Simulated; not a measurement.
# O2LiCr, r2SCAN0: a self-consistent calculation at fixed positions

Program: an electronic-structure code (development build), plane waves with its own PAW datasets. The cell is strained, with displaced atoms. It was generated, and needn't be a real material.

## Input

Lengths are in Å, energies in eV and positions fractional. Keys for the starting density, mixing and convergence are left out.

```yaml
crystal:
  lattice:
    - [2.82577, -1.0e-06, 0.000159]
    - [-1.412886, 2.447028, 9.0e-06]
    - [0.000264, -1.631178, 4.685379]
  atoms:
    - { symbol: O, position: [0.299787, 0.516838, 0.739783] }
    - { symbol: O, position: [0.75978, 0.510165, 0.294241] }
    - { symbol: Li, position: [0.030451, 0.005142, 0.994908] }
    - { symbol: Cr, position: [0.454863, 0.950328, 0.494024], spin: 3.0 }
kpoints:
  mp_grid: { grid: [5, 5, 2], shift: [0, 0, 0] }
magnetization:
  spin_polarized: true
scf:
  occupations: { method: fermi_dirac, width: 0.0101 }
hamiltonian:
  pseudopotentials: { kind: paw }
  xc: r2scan0
basis:
  ecutwfc: 500
```

## Result

The hybrid ran on the mesh above. Its free energy and density were then corrected to a 7×8×4 mesh, by adding the change that an r2SCAN run showed between the two meshes.

- Free energy: -4726.8730 eV per cell, -1181.7183 eV per atom (its zero depends on the PAW datasets)
- Valence electrons: 29
- k-points at the start of the run: 26
- Spin: collinear
- Total spin moment of the cell: about 3.0 μB

Electrons near each atom are the smooth valence density's integral over a sphere (radii in Å: O 0.95, Li 1.40, Cr 1.40). The spheres may overlap, only waves up to 11 Å⁻¹ are summed, and the values aren't ionic charges. The spin moments are the program's own, from other spheres that don't overlap.

| Atom | Electrons | Spin moment, μB |
|---|---|---|
| O 1 | 5.88 | 0.06 |
| O 2 | 5.95 | 0.06 |
| Li 3 | 3.60 | 0.00 |
| Cr 4 | 14.84 | 2.27 |

Long-wave Fourier components of the smooth valence density, as the integral over the cell of the density times exp(-iG·r), in electrons:

| h k l | d, Å | Re | Im |
|---|---|---|---|
| 0 0 1 | 4.685 | -10.9 | -0.12 |
| 1 0 0 | 2.411 | -6.93 | -2.34 |
| 1 -1 0 | 2.411 | -5.48 | -0.13 |
| 0 1 -1 | 2.411 | -4.49 | -2.23 |
| 0 0 2 | 2.343 | 2.51 | 2.21 |
| 1 -1 1 | 2.311 | 2.08 | 1.41 |
| 0 1 0 | 2.311 | 1.57 | 2.95 |
| 1 0 -1 | 2.311 | 1.99 | 2.08 |
| 1 0 1 | 2.008 | 13.7 | 0.07 |
| 1 -1 -1 | 2.008 | 14.1 | -0.70 |
| 0 1 -2 | 2.008 | 13.7 | 2.15 |
| 1 -1 2 | 1.846 | -3.42 | -0.82 |
| 0 1 1 | 1.846 | -3.47 | -2.24 |
| 1 0 -2 | 1.846 | -2.09 | -1.59 |

This state isn't known to be the ground state. The atoms' spin moments are those before the correction to the finer mesh. A hybrid can settle in a wrong state on a partly filled d or f shell, so these values are doubtful.
